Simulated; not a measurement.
# Pb4As2O6Se4, r2SCAN: a self-consistent calculation at fixed positions

Program: an electronic-structure code (development build), plane waves with its own PAW datasets. The cell is a slab in vacuum. It was generated, and needn't be a real material.

## Input

Lengths are in Å, energies in eV and positions fractional. Keys for the starting density, mixing and convergence are left out.

```yaml
crystal:
  lattice:
    - [5.529535, 0.0, 0.0]
    - [-0.123652, 11.264885, 0.0]
    - [0.0, 0.0, 21.98370205]
  atoms:
    - { symbol: Pb, position: [0.2432, 0.309705, 0.4834721] }
    - { symbol: Pb, position: [0.749193, 0.258461, 0.61334993] }
    - { symbol: Pb, position: [0.255709, 0.822084, 0.39528394] }
    - { symbol: Pb, position: [0.737483, 0.056797, 0.45856097] }
    - { symbol: As, position: [0.254351, 0.075145, 0.57410762] }
    - { symbol: As, position: [0.756457, 0.501187, 0.5284654] }
    - { symbol: O, position: [0.254196, 0.95034, 0.5180606] }
    - { symbol: O, position: [0.740055, 0.623693, 0.58405811] }
    - { symbol: O, position: [0.014722, 0.156075, 0.5357283] }
    - { symbol: O, position: [0.505988, 0.422269, 0.55957244] }
    - { symbol: O, position: [0.981665, 0.420345, 0.56180506] }
    - { symbol: O, position: [0.489485, 0.151719, 0.53719993] }
    - { symbol: Se, position: [0.245817, 0.085027, 0.38665007] }
    - { symbol: Se, position: [0.756137, 0.795192, 0.46728007] }
    - { symbol: Se, position: [0.258576, 0.584395, 0.44024369] }
    - { symbol: Se, position: [0.744785, 0.298939, 0.41381597] }
kpoints:
  mp_grid: { grid: [3, 2, 1], shift: [0.0, 0.0, 0.0] }
magnetization:
  spin_polarized: false
scf:
  occupations: { method: fermi_dirac }
  lower_state_search: "off"
hamiltonian:
  pseudopotentials: { kind: paw }
  xc: r2scan
efield:
  axis: 3
  dipole_correction: true
basis:
  ecutwfc: 500
```

## Result

- Free energy: -82726.8977 eV per cell, -5170.4311 eV per atom (its zero depends on the PAW datasets)
- Energy extrapolated to zero smearing: -82726.6398 eV per cell
- Valence electrons: 186
- k-points at the start of the run: 4
- Spin: not polarised

Electrons near each atom are the smooth valence density's integral over a sphere (radii in Å: Pb 1.40, As 1.40, O 0.95, Se 1.40). The spheres may overlap, only waves up to 11 Å⁻¹ are summed, and the values aren't ionic charges.

| Atom | Electrons |
|---|---|
| Pb 1 | 11.78 |
| Pb 2 | 11.75 |
| Pb 3 | 11.77 |
| Pb 4 | 11.77 |
| As 5 | 15.03 |
| As 6 | 15.20 |
| O 7 | 5.52 |
| O 8 | 5.45 |
| O 9 | 5.70 |
| O 10 | 5.65 |
| O 11 | 5.72 |
| O 12 | 5.75 |
| Se 13 | 14.77 |
| Se 14 | 14.64 |
| Se 15 | 14.69 |
| Se 16 | 14.75 |

Long-wave Fourier components of the smooth valence density, as its integral over the cell times exp(-iG·r), in electrons:

| h k l | d, Å | Re | Im |
|---|---|---|---|
| 0 0 1 | 21.984 | -166 | -11.8 |
| 0 1 0 | 11.265 | 8.18 | -33.7 |
| 0 0 2 | 10.992 | 114 | 18.2 |
| 0 1 1 | 10.025 | 5.87 | 19.0 |
| 0 1 -1 | 10.025 | -15.8 | 38.1 |
| 0 1 2 | 7.867 | -20.6 | -1.59 |
| 0 1 -2 | 7.867 | 15.3 | -29.4 |
| 0 0 3 | 7.328 | -51.9 | -16.5 |
| 0 1 3 | 6.143 | 29.5 | -10.5 |
| 0 1 -3 | 6.143 | -10.2 | 12.0 |
| 0 2 0 | 5.632 | -0.07 | -12.9 |
| 1 0 0 | 5.529 | -1.54 | -0.36 |
| 0 0 4 | 5.496 | -0.19 | 8.30 |
| 0 2 1 | 5.456 | 0.51 | 15.3 |

This state isn't known to be the ground state.
